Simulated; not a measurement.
# Ir2Ce2In4, PBE: a self-consistent calculation at fixed positions

Program: an electronic-structure code (development build), plane waves with its own PAW datasets. The cell is a known structure type with other elements put in, at an estimated volume. It was generated, and needn't be a real material.

## Input

Lengths are in Å, energies in eV and positions fractional. Keys for the starting density, mixing and convergence are left out.

```yaml
crystal:
  lattice:
    - [4.52729068, 0.0, 0.0]
    - [2.26364584, -5.44253334, 0.0]
    - [0.0, 0.0, -7.59202774]
  atoms:
    - { symbol: Ir, position: [0.788, 0.424, 0.75], spin: 1.0 }
    - { symbol: Ir, position: [0.212, 0.576, 0.25], spin: 1.0 }
    - { symbol: Ce, position: [0.067, 0.866, 0.75], spin: 1.0 }
    - { symbol: Ce, position: [0.933, 0.134, 0.25], spin: 1.0 }
    - { symbol: In, position: [0.359, 0.282, 0.95], spin: 0.0 }
    - { symbol: In, position: [0.641, 0.718, 0.45], spin: 0.0 }
    - { symbol: In, position: [0.641, 0.718, 0.05], spin: 0.0 }
    - { symbol: In, position: [0.359, 0.282, 0.55], spin: 0.0 }
kpoints:
  mp_grid: { grid: [4, 4, 3], shift: [0.0, 0.0, 0.0] }
magnetization:
  spin_polarized: true
  magnetic_field: 43.28
scf:
  occupations: { method: methfessel_paxton, width: 0.0916 }
hamiltonian:
  pseudopotentials: { kind: paw }
  xc: pbe
basis:
  ecutwfc: 420
```

## Result

- Free energy: -59416.8509 eV per cell, -7427.1064 eV per atom (its zero depends on the PAW datasets)
- Energy extrapolated to zero smearing: -59416.8517 eV per cell
- Valence electrons: 110
- k-points at the start of the run: 26 (the crystal's symmetry wasn't imposed)
- Spin: collinear
- Total spin moment of the cell: about 2.0 μB

Electrons near each atom are the smooth valence density's integral over a sphere (radii in Å: Ir 1.40, Ce 1.40, In 1.40). The spheres may overlap, only waves up to 11 Å⁻¹ are summed, and the values aren't ionic charges. The spin moments are the program's own, from other spheres that don't overlap.

| Atom | Electrons | Spin moment, μB |
|---|---|---|
| Ir 1 | 15.91 | -0.04 |
| Ir 2 | 15.91 | -0.04 |
| Ce 3 | 9.29 | 0.75 |
| Ce 4 | 9.29 | 0.75 |
| In 5 | 11.58 | 0.01 |
| In 6 | 11.58 | 0.01 |
| In 7 | 11.58 | 0.01 |
| In 8 | 11.58 | 0.01 |

Long-wave Fourier components of the smooth valence density, as its integral over the cell times exp(-iG·r), in electrons:

| h k l | d, Å | Re | Im |
|---|---|---|---|
| 0 1 0 | 5.442 | -22.7 | 0.00 |
| 0 1 1 | 4.423 | 13.0 | 0.00 |
| 0 1 -1 | 4.423 | -13.0 | 0.00 |
| 1 1 0 | 4.180 | -5.32 | 0.00 |
| 1 0 0 | 4.180 | -5.32 | 0.00 |
| 0 0 2 | 3.796 | -7.73 | 0.00 |
| 1 1 1 | 3.662 | 9.62 | 0.00 |
| 1 1 -1 | 3.662 | -9.62 | 0.00 |
| 1 0 1 | 3.662 | -9.62 | 0.00 |
| 1 0 -1 | 3.662 | 9.62 | 0.00 |
| 0 1 2 | 3.114 | 6.93 | 0.00 |
| 0 1 -2 | 3.114 | 6.93 | 0.00 |
| 1 2 0 | 2.831 | 15.5 | 0.00 |
| 1 -1 0 | 2.831 | 15.5 | 0.00 |

This state isn't known to be the ground state. An open f shell has many self-consistent states, and a run often ends in a higher one.
